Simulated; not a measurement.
# LaHg2, PBE: a self-consistent calculation at fixed positions

Program: an electronic-structure code (development build), plane waves with its own PAW datasets. The cell is a known structure type with other elements put in, then strained and with its atoms displaced. It was generated, and needn't be a real material.

## Input

Lengths are in Å, energies in eV and positions fractional. Keys for the starting density, mixing and convergence are left out.

```yaml
crystal:
  lattice:
    - [2.44303, 4.201125, -0.080924]
    - [-2.420122, 4.187899, -0.114116]
    - [0.023937, -0.081211, 3.509201]
  atoms:
    - { symbol: La, position: [0.024235, 0.019338, 0.022] }
    - { symbol: Hg, position: [0.185273, 0.354045, 0.558776] }
    - { symbol: Hg, position: [0.68416, 0.666432, 0.44648] }
kpoints:
  mp_grid: { grid: [4, 4, 5], shift: [0.0, 0.0, 0.0] }
magnetization:
  spin_polarized: false
scf:
  occupations: { method: fermi_dirac }
  lower_state_search: "off"
hamiltonian:
  pseudopotentials: { kind: paw }
  xc: pbe
basis:
  ecutwfc: 420
```

## Result

- Free energy: -33874.1500 eV per cell, -11291.3833 eV per atom (its zero depends on the PAW datasets)
- Energy extrapolated to zero smearing: -33874.1233 eV per cell
- Valence electrons: 51
- k-points at the start of the run: 42
- Spin: not polarised

Electrons near each atom are the smooth valence density's integral over a sphere (radii in Å: La 1.40, Hg 1.40). The spheres may overlap, only waves up to 11 Å⁻¹ are summed, and the values aren't ionic charges.

| Atom | Electrons |
|---|---|
| La 1 | 8.42 |
| Hg 2 | 19.26 |
| Hg 3 | 19.15 |

Long-wave Fourier components of the smooth valence density, as its integral over the cell times exp(-iG·r), in electrons:

| h k l | d, Å | Re | Im |
|---|---|---|---|
| 1 0 0 | 4.217 | 6.10 | -1.04 |
| 0 1 0 | 4.195 | -11.0 | 0.34 |
| 1 1 0 | 4.191 | -18.1 | -10.5 |
| 0 0 1 | 3.506 | -21.3 | -0.29 |
| 1 1 -1 | 2.753 | 24.3 | 7.53 |
| 0 1 -1 | 2.738 | 8.69 | -0.22 |
| 1 0 -1 | 2.711 | -3.83 | -3.27 |
| 1 0 1 | 2.681 | 10.3 | 2.12 |
| 0 1 1 | 2.645 | 20.9 | -2.24 |
| 1 1 1 | 2.630 | 15.0 | 2.97 |
| 1 -1 0 | 2.431 | 17.5 | 7.57 |
| 2 1 0 | 2.429 | 10.5 | 6.61 |
| 1 2 0 | 2.416 | 20.1 | 4.18 |
| 2 0 0 | 2.108 | -9.66 | -12.8 |

This state isn't known to be the ground state.
